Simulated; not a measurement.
# Sn8Pd2, r2SCAN: a self-consistent calculation at fixed positions

Program: an electronic-structure code (development build), plane waves with its own PAW datasets. The cell matches entry 1522306 of the Crystallography Open Database, at 1.020 times its volume per atom.

## Input

Lengths are in Å, energies in eV and positions fractional. Keys for the starting density, mixing and convergence are left out.

```yaml
crystal:
  lattice:
    - [-6.43049204, 0.0, 0.0]
    - [0.0, -3.24176798, 5.76044782]
    - [0.0, 3.24176798, 5.76044782]
  atoms:
    - { symbol: Sn, position: [0.8298, 0.803, 0.4592] }
    - { symbol: Sn, position: [0.1702, 0.4592, 0.803] }
    - { symbol: Sn, position: [0.6702, 0.303, 0.9592] }
    - { symbol: Sn, position: [0.3298, 0.9592, 0.303] }
    - { symbol: Pd, position: [0.0, 0.0, 0.0] }
    - { symbol: Pd, position: [0.5, 0.5, 0.5] }
    - { symbol: Sn, position: [0.6697, 0.7114, 0.0438] }
    - { symbol: Sn, position: [0.3303, 0.0438, 0.7114] }
    - { symbol: Sn, position: [0.8303, 0.2114, 0.5438] }
    - { symbol: Sn, position: [0.1697, 0.5438, 0.2114] }
kpoints:
  mp_grid: { grid: [3, 3, 3], shift: [0.0, 0.0, 0.0] }
magnetization:
  spin_polarized: false
scf:
  occupations: { method: fermi_dirac }
  lower_state_search: "off"
hamiltonian:
  pseudopotentials: { kind: paw }
  xc: r2scan
basis:
  ecutwfc: 500
```

## Result

- Free energy: -62282.1135 eV per cell, -6228.2114 eV per atom (its zero depends on the PAW datasets)
- Energy extrapolated to zero smearing: -62282.0472 eV per cell
- Valence electrons: 148
- k-points at the start of the run: 8
- Spin: not polarised

Electrons near each atom are the smooth valence density's integral over a sphere (radii in Å: Sn 1.40, Pd 1.40). The spheres may overlap, only waves up to 11 Å⁻¹ are summed, and the values aren't ionic charges.

| Atom | Electrons |
|---|---|
| Sn 1 | 12.19 |
| Sn 2 | 12.19 |
| Sn 3 | 12.19 |
| Sn 4 | 12.19 |
| Pd 5 | 17.43 |
| Pd 6 | 17.43 |
| Sn 7 | 12.21 |
| Sn 8 | 12.21 |
| Sn 9 | 12.21 |
| Sn 10 | 12.21 |

Long-wave Fourier components of the smooth valence density, as its integral over the cell times exp(-iG·r), in electrons:

| h k l | d, Å | Re | Im |
|---|---|---|---|
| 0 1 1 | 5.760 | 29.7 | 0.13 |
| 1 0 1 | 4.245 | 15.2 | -0.11 |
| 1 0 -1 | 4.245 | 15.2 | 0.11 |
| 1 1 0 | 4.245 | 15.2 | -0.11 |
| 1 -1 0 | 4.245 | 15.2 | 0.11 |
| 0 1 -1 | 3.242 | -11.6 | 0.00 |
| 2 0 0 | 3.215 | -12.2 | 0.00 |
| 1 1 2 | 2.939 | 33.8 | -1.25 |
| 1 2 1 | 2.939 | 33.8 | -1.25 |
| 1 -2 -1 | 2.939 | 33.8 | 1.25 |
| 1 -1 -2 | 2.939 | 33.8 | 1.25 |
| 1 1 -1 | 2.895 | -1.00 | 0.00 |
| 1 -1 1 | 2.895 | 1.00 | 0.00 |
| 0 2 2 | 2.880 | -39.8 | 6.85 |

This state isn't known to be the ground state.
